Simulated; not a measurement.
# Fe2K2S4, r2SCAN +U: a self-consistent calculation at fixed positions

Program: an electronic-structure code (development build), plane waves with its own PAW datasets. The cell is strained, with displaced atoms. It was generated, and needn't be a real material.

## Input

Lengths are in Å, energies in eV and positions fractional. Keys for the starting density, mixing and convergence are left out.

```yaml
crystal:
  lattice:
    - [3.496974, 5.635695, -0.036821]
    - [3.508475, -5.642884, 0.03386]
    - [2.107539, 0.028822, -4.918763]
  atoms:
    - { symbol: Fe, position: [0.992053, 0.978789, 0.734688] }
    - { symbol: Fe, position: [0.003702, 0.0097, 0.278485] }
    - { symbol: K, position: [0.379413, 0.665243, 0.75886] }
    - { symbol: K, position: [0.650962, 0.37665, 0.243205] }
    - { symbol: S, position: [0.302354, 0.105112, 0.877221] }
    - { symbol: S, position: [0.927735, 0.722815, 0.625111] }
    - { symbol: S, position: [0.695275, 0.925247, 0.14165] }
    - { symbol: S, position: [0.078664, 0.29998, 0.350954] }
kpoints:
  mp_grid: { grid: [3, 3, 4], shift: [0.5, 0.0, 0.5] }
magnetization:
  spin_polarized: true
scf:
  occupations: { method: fermi_dirac }
hamiltonian:
  pseudopotentials: { kind: paw }
  xc: r2scan
  hubbard:
    projectors: all-electron-ortho-atomic
    sites: [{ species: Fe, l: d, u_eff: 3.92 }]
total_charge: 2
basis:
  ecutwfc: 500
```

## Result

- Free energy: -15690.3634 eV per cell, -1961.2954 eV per atom (its zero depends on the PAW datasets)
- Energy extrapolated to zero smearing: -15690.2927 eV per cell
- Valence electrons: 72
- k-points at the start of the run: 18
- Spin: collinear
- Total spin moment of the cell: about -0.6 μB

Electrons near each atom are the smooth valence density's integral over a sphere (radii in Å: Fe 1.40, K 1.40, S 1.32). The spheres may overlap, only waves up to 11 Å⁻¹ are summed, and the values aren't ionic charges. The spin moments are the program's own, from other spheres that don't overlap.

| Atom | Electrons | Spin moment, μB |
|---|---|---|
| Fe 1 | 16.21 | -2.98 |
| Fe 2 | 16.28 | 2.98 |
| K 3 | 7.79 | 0.00 |
| K 4 | 7.79 | 0.00 |
| S 5 | 5.19 | -0.02 |
| S 6 | 5.94 | -0.02 |
| S 7 | 5.17 | -0.12 |
| S 8 | 5.51 | -0.06 |

Long-wave Fourier components of the smooth valence density, as its integral over the cell times exp(-iG·r), in electrons:

| h k l | d, Å | Re | Im |
|---|---|---|---|
| 1 -1 0 | 5.639 | 29.9 | -0.42 |
| 0 1 0 | 5.608 | 25.0 | 1.59 |
| 1 0 0 | 5.575 | 24.0 | 1.10 |
| 0 0 1 | 4.918 | -2.85 | -0.63 |
| 1 0 1 | 4.556 | 1.18 | -1.49 |
| 0 1 1 | 4.532 | -13.9 | 0.23 |
| 1 -1 1 | 3.729 | -3.63 | 0.56 |
| 1 -1 -1 | 3.683 | -3.46 | -0.09 |
| 1 1 1 | 3.370 | -6.73 | -0.23 |
| 1 -2 0 | 3.256 | 30.8 | 0.28 |
| 2 -1 0 | 3.237 | 30.8 | -1.31 |
| 1 1 0 | 3.219 | 25.4 | -0.52 |
| 0 1 -1 | 3.201 | 13.1 | -1.91 |
| 1 0 -1 | 3.180 | -17.2 | 0.33 |

This state isn't known to be the ground state.
